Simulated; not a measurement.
# Ce2Os4, PBE: a self-consistent calculation at fixed positions

Program: an electronic-structure code (development build), plane waves with its own PAW datasets. The cell is strained, with displaced atoms. It was generated, and needn't be a real material.

## Input

Lengths are in Å, energies in eV and positions fractional. Keys for the starting density, mixing and convergence are left out.

```yaml
crystal:
  lattice:
    - [0.036719, 3.764997, 3.858745]
    - [3.77955, -0.055291, 3.950755]
    - [3.731113, 3.808569, -0.006853]
  atoms:
    - { symbol: Ce, position: [0.023921, 0.007345, 0.987886] }
    - { symbol: Ce, position: [0.238717, 0.264847, 0.251504] }
    - { symbol: Os, position: [0.595591, 0.613966, 0.652864] }
    - { symbol: Os, position: [0.12827, 0.608387, 0.621304] }
    - { symbol: Os, position: [0.593748, 0.645038, 0.136174] }
    - { symbol: Os, position: [0.620905, 0.149756, 0.599849] }
kpoints:
  mp_grid: { grid: [4, 4, 4], shift: [0.5, 0.0, 0.0] }
magnetization:
  spin_polarized: false
scf:
  occupations: { method: fermi_dirac }
  lower_state_search: "off"
hamiltonian:
  pseudopotentials: { kind: paw }
  xc: pbe
basis:
  ecutwfc: 420
```

## Result

- Free energy: -58690.2929 eV per cell, -9781.7155 eV per atom (its zero depends on the PAW datasets)
- Energy extrapolated to zero smearing: -58690.1588 eV per cell
- Valence electrons: 88
- k-points at the start of the run: 32
- Spin: not polarised

Electrons near each atom are the smooth valence density's integral over a sphere (radii in Å: Ce 1.40, Os 1.40). The spheres may overlap, only waves up to 11 Å⁻¹ are summed, and the values aren't ionic charges.

| Atom | Electrons |
|---|---|
| Ce 1 | 9.52 |
| Ce 2 | 9.52 |
| Os 3 | 15.00 |
| Os 4 | 15.04 |
| Os 5 | 15.00 |
| Os 6 | 14.99 |

Long-wave Fourier components of the smooth valence density, as the integral over the cell of the density times exp(-iG·r), in electrons:

| h k l | d, Å | Re | Im |
|---|---|---|---|
| 0 1 0 | 4.482 | -12.2 | 7.63 |
| 0 0 1 | 4.407 | -10.2 | 9.40 |
| 1 1 1 | 4.399 | -8.99 | -11.1 |
| 1 0 0 | 4.343 | -12.6 | 4.62 |
| 1 1 0 | 3.906 | 4.06 | -0.90 |
| 1 0 1 | 3.813 | 0.71 | -0.80 |
| 0 1 1 | 3.736 | 2.40 | 0.80 |
| 0 1 -1 | 2.764 | 7.77 | 4.94 |
| 1 2 1 | 2.731 | 7.27 | -0.57 |
| 2 1 1 | 2.695 | 7.24 | -1.66 |
| 1 -1 0 | 2.672 | 6.76 | 3.20 |
| 1 0 -1 | 2.671 | 6.69 | -0.53 |
| 1 1 2 | 2.665 | 6.91 | 3.51 |
| 1 2 0 | 2.373 | 13.2 | 10.3 |

This state isn't known to be the ground state. Spin polarisation was switched off, and a magnetic state may lie much lower.
